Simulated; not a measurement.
# B3NaBa4N5, r2SCAN: a self-consistent calculation at fixed positions

Program: an electronic-structure code (development build), plane waves with its own PAW datasets. The cell is a crystal's, with a point defect. It was generated, and needn't be a real material.

## Input

Lengths are in Å, energies in eV and positions fractional. Keys for the starting density, mixing and convergence are left out.

```yaml
crystal:
  lattice:
    - [-3.934419, 4.00758, 4.049261]
    - [3.795445, -3.974424, 3.877131]
    - [3.814092, 3.854097, -4.016105]
  atoms:
    - { symbol: B, position: [0.990193, 0.485954, 0.488616] }
    - { symbol: B, position: [0.493131, 0.98807, 0.493114] }
    - { symbol: B, position: [0.508438, 0.494733, 0.003895] }
    - { symbol: Na, position: [0.015911, 0.013947, 0.997229] }
    - { symbol: Ba, position: [0.507287, 0.512216, 0.511935] }
    - { symbol: Ba, position: [0.507665, 0.995149, 0.991251] }
    - { symbol: Ba, position: [0.997415, 0.015443, 0.480516] }
    - { symbol: Ba, position: [0.014367, 0.506832, 0.011158] }
    - { symbol: "N", position: [0.999303, 0.341225, 0.326721] }
    - { symbol: "N", position: [0.009979, 0.674347, 0.669558] }
    - { symbol: "N", position: [0.653285, 0.974691, 0.637358] }
    - { symbol: "N", position: [0.33008, 0.331577, 0.000539] }
    - { symbol: "N", position: [0.690482, 0.69219, 0.023352] }
kpoints:
  mp_grid: { grid: [3, 4, 4], shift: [0.5, 0.5, 0.5] }
magnetization:
  spin_polarized: false
scf:
  occupations: { method: fermi_dirac }
  lower_state_search: "off"
hamiltonian:
  pseudopotentials: { kind: paw }
  xc: r2scan
basis:
  ecutwfc: 500
```

## Result

- Free energy: -27751.3637 eV per cell, -2134.7203 eV per atom (its zero depends on the PAW datasets)
- Energy extrapolated to zero smearing: -27751.2912 eV per cell
- Valence electrons: 83
- k-points at the start of the run: 24
- Spin: not polarised

Electrons near each atom are the smooth valence density's integral over a sphere (radii in Å: B 1.15, Na 1.40, Ba 1.40, N 1.02). The spheres may overlap, only waves up to 11 Å⁻¹ are summed, and the values aren't ionic charges.

| Atom | Electrons |
|---|---|
| B 1 | 5.00 |
| B 2 | 3.70 |
| B 3 | 4.10 |
| Na 4 | 8.35 |
| Ba 5 | 7.43 |
| Ba 6 | 7.42 |
| Ba 7 | 7.45 |
| Ba 8 | 7.41 |
| N 9 | 5.31 |
| N 10 | 5.10 |
| N 11 | 5.17 |
| N 12 | 5.09 |
| N 13 | 5.03 |

Long-wave Fourier components of the smooth valence density, as its integral over the cell times exp(-iG·r), in electrons:

| h k l | d, Å | Re | Im |
|---|---|---|---|
| 1 0 0 | 5.601 | 8.31 | 3.25 |
| 1 0 -1 | 5.586 | 1.17 | 0.34 |
| 0 1 -1 | 5.558 | 8.09 | -4.36 |
| 1 -1 0 | 5.551 | 7.91 | 5.80 |
| 0 1 0 | 5.391 | 1.80 | 0.87 |
| 0 0 1 | 5.382 | 7.38 | 2.13 |
| 1 1 -1 | 3.961 | -0.20 | 0.61 |
| 1 -1 1 | 3.929 | 7.81 | -4.20 |
| 1 -1 -1 | 3.802 | 0.86 | -0.93 |
| 2 0 -1 | 3.273 | -5.38 | 1.43 |
| 2 -1 0 | 3.257 | -3.95 | -2.83 |
| 1 1 -2 | 3.221 | -4.92 | -4.75 |
| 2 -1 -1 | 3.217 | -3.39 | 2.40 |
| 1 -2 1 | 3.201 | -4.21 | -3.67 |

This state isn't known to be the ground state.
